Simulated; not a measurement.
# Co4B4Ho2, r2SCAN +U: a self-consistent calculation at fixed positions

Program: an electronic-structure code (development build), plane waves with its own PAW datasets. The cell is a known structure type with other elements put in, at an estimated volume. It was generated, and needn't be a real material.

## Input

Lengths are in Å, energies in eV and positions fractional. Keys for the starting density, mixing and convergence are left out.

```yaml
crystal:
  lattice:
    - [4.26419164, 2.63577872, 0.0]
    - [4.26419164, -2.63577872, 0.0]
    - [-0.05384119, -2.63577872, -5.60154886]
  atoms:
    - { symbol: Co, position: [0.522, 0.5345, 0.8001], spin: 3.0 }
    - { symbol: Co, position: [0.1654, 0.2781, 0.6999], spin: 3.0 }
    - { symbol: Co, position: [0.478, 0.4655, 0.1999], spin: 3.0 }
    - { symbol: Co, position: [0.8346, 0.7219, 0.3001], spin: 3.0 }
    - { symbol: B, position: [0.475, 0.845, 0.978] }
    - { symbol: B, position: [0.677, 0.503, 0.522] }
    - { symbol: B, position: [0.525, 0.155, 0.022] }
    - { symbol: B, position: [0.323, 0.497, 0.478] }
    - { symbol: Ho, position: [0.8697, 0.8803, 0.75], spin: 4.0 }
    - { symbol: Ho, position: [0.1303, 0.1197, 0.25], spin: 4.0 }
kpoints:
  mp_grid: { grid: [4, 4, 3], shift: [0.5, 0.0, 0.5] }
magnetization:
  spin_polarized: true
scf:
  occupations: { method: fermi_dirac }
hamiltonian:
  pseudopotentials: { kind: paw }
  xc: r2scan
  hubbard:
    projectors: all-electron-ortho-atomic
    sites:
      - { species: Co, l: d, u_eff: 4.04 }
      - { species: Ho, l: f, u_eff: 6.71 }
basis:
  ecutwfc: 500
```

## Result

- Free energy: -43810.3788 eV per cell, -4381.0379 eV per atom (its zero depends on the PAW datasets)
- Energy extrapolated to zero smearing: -43810.3278 eV per cell
- Valence electrons: 122
- k-points at the start of the run: 24 (the crystal's symmetry wasn't imposed)
- Spin: collinear
- Total spin moment of the cell: about 8.3 μB

Electrons near each atom are the smooth valence density's integral over a sphere (radii in Å: Co 1.39, B 1.15, Ho 1.40). The spheres may overlap, only waves up to 11 Å⁻¹ are summed, and the values aren't ionic charges. The spin moments are the program's own, from other spheres that don't overlap.

| Atom | Electrons | Spin moment, μB |
|---|---|---|
| Co 1 | 17.16 | 1.70 |
| Co 2 | 17.16 | 1.69 |
| Co 3 | 17.16 | -1.70 |
| Co 4 | 17.16 | -1.70 |
| B 5 | 3.13 | -0.01 |
| B 6 | 3.13 | -0.01 |
| B 7 | 3.13 | 0.00 |
| B 8 | 3.13 | 0.00 |
| Ho 9 | 18.80 | 4.05 |
| Ho 10 | 18.80 | 4.06 |

Long-wave Fourier components of the smooth valence density, as its integral over the cell times exp(-iG·r), in electrons:

| h k l | d, Å | Re | Im |
|---|---|---|---|
| 0 1 0 | 4.170 | -11.3 | 0.00 |
| 1 0 -1 | 4.170 | -11.3 | 0.00 |
| 0 1 1 | 4.156 | -2.22 | 0.00 |
| 1 0 0 | 4.156 | 2.22 | -0.01 |
| 1 1 -1 | 3.409 | 23.0 | 0.00 |
| 1 1 1 | 3.377 | 2.35 | 0.00 |
| 1 0 -2 | 2.877 | 2.01 | 0.00 |
| 0 1 -1 | 2.877 | -2.01 | -0.01 |
| 0 1 2 | 2.862 | -15.2 | 0.00 |
| 1 0 1 | 2.862 | -15.2 | 0.00 |
| 0 0 2 | 2.801 | -59.9 | 0.00 |
| 1 -1 -1 | 2.636 | 17.1 | 0.00 |
| 2 1 -1 | 2.446 | 38.0 | 0.00 |
| 1 2 0 | 2.446 | -38.0 | 0.00 |

This state isn't known to be the ground state. An open f shell has many self-consistent states, and a run often ends in a higher one.
